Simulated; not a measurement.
# F2Ba2Ir2Au, r2SCAN: a self-consistent calculation at fixed positions

Program: an electronic-structure code (development build), plane waves with its own PAW datasets. The cell is a known structure type with other elements put in, at an estimated volume. It was generated, and needn't be a real material.

## Input

Lengths are in Å, energies in eV and positions fractional. Keys for the starting density, mixing and convergence are left out.

```yaml
crystal:
  lattice:
    - [0.0, 4.34535814, 0.0]
    - [4.34535814, 0.0, 0.0]
    - [2.17267857, 2.17267857, -7.37166875]
  atoms:
    - { symbol: F, position: [0.75, 0.25, 0.5] }
    - { symbol: F, position: [0.25, 0.75, 0.5] }
    - { symbol: Ba, position: [0.3652, 0.3652, 0.2696] }
    - { symbol: Ba, position: [0.6348, 0.6348, 0.7304] }
    - { symbol: Ir, position: [0.5, 0.0, 0.0] }
    - { symbol: Ir, position: [0.0, 0.5, 0.0] }
    - { symbol: Au, position: [0.0, 0.0, 0.0] }
kpoints:
  mp_grid: { grid: [4, 4, 3], shift: [0.0, 0.0, 0.0] }
magnetization:
  spin_polarized: false
scf:
  occupations: { method: fermi_dirac }
  lower_state_search: "off"
hamiltonian:
  pseudopotentials: { kind: paw }
  xc: r2scan
basis:
  ecutwfc: 500
```

## Result

- Free energy: -50606.0152 eV per cell, -7229.4307 eV per atom (its zero depends on the PAW datasets)
- Energy extrapolated to zero smearing: -50605.9702 eV per cell
- Valence electrons: 87
- k-points at the start of the run: 17
- Spin: not polarised

Electrons near each atom are the smooth valence density's integral over a sphere (radii in Å: F 0.96, Ba 1.40, Ir 1.40, Au 1.40). The spheres may overlap, only waves up to 11 Å⁻¹ are summed, and the values aren't ionic charges.

| Atom | Electrons |
|---|---|
| F 1 | 6.70 |
| F 2 | 6.70 |
| Ba 3 | 7.50 |
| Ba 4 | 7.50 |
| Ir 5 | 16.92 |
| Ir 6 | 16.92 |
| Au 7 | 19.51 |

Long-wave Fourier components of the smooth valence density, as its integral over the cell times exp(-iG·r), in electrons:

| h k l | d, Å | Re | Im |
|---|---|---|---|
| 0 0 1 | 7.372 | 32.7 | 0.00 |
| 0 1 0 | 4.168 | 7.11 | 0.00 |
| 0 1 1 | 4.168 | 7.11 | 0.00 |
| 1 0 0 | 4.168 | 7.11 | 0.00 |
| 1 0 1 | 4.168 | 7.11 | 0.00 |
| 0 0 2 | 3.686 | 40.3 | 0.00 |
| 0 1 2 | 3.255 | 18.9 | 0.00 |
| 0 1 -1 | 3.255 | 18.9 | 0.00 |
| 1 0 2 | 3.255 | 18.9 | 0.00 |
| 1 0 -1 | 3.255 | 18.9 | 0.00 |
| 1 1 1 | 3.073 | -12.9 | 0.00 |
| 1 -1 0 | 3.073 | -12.9 | 0.00 |
| 1 1 2 | 2.836 | 2.06 | 0.00 |
| 1 1 0 | 2.836 | 2.06 | 0.00 |

This state isn't known to be the ground state.
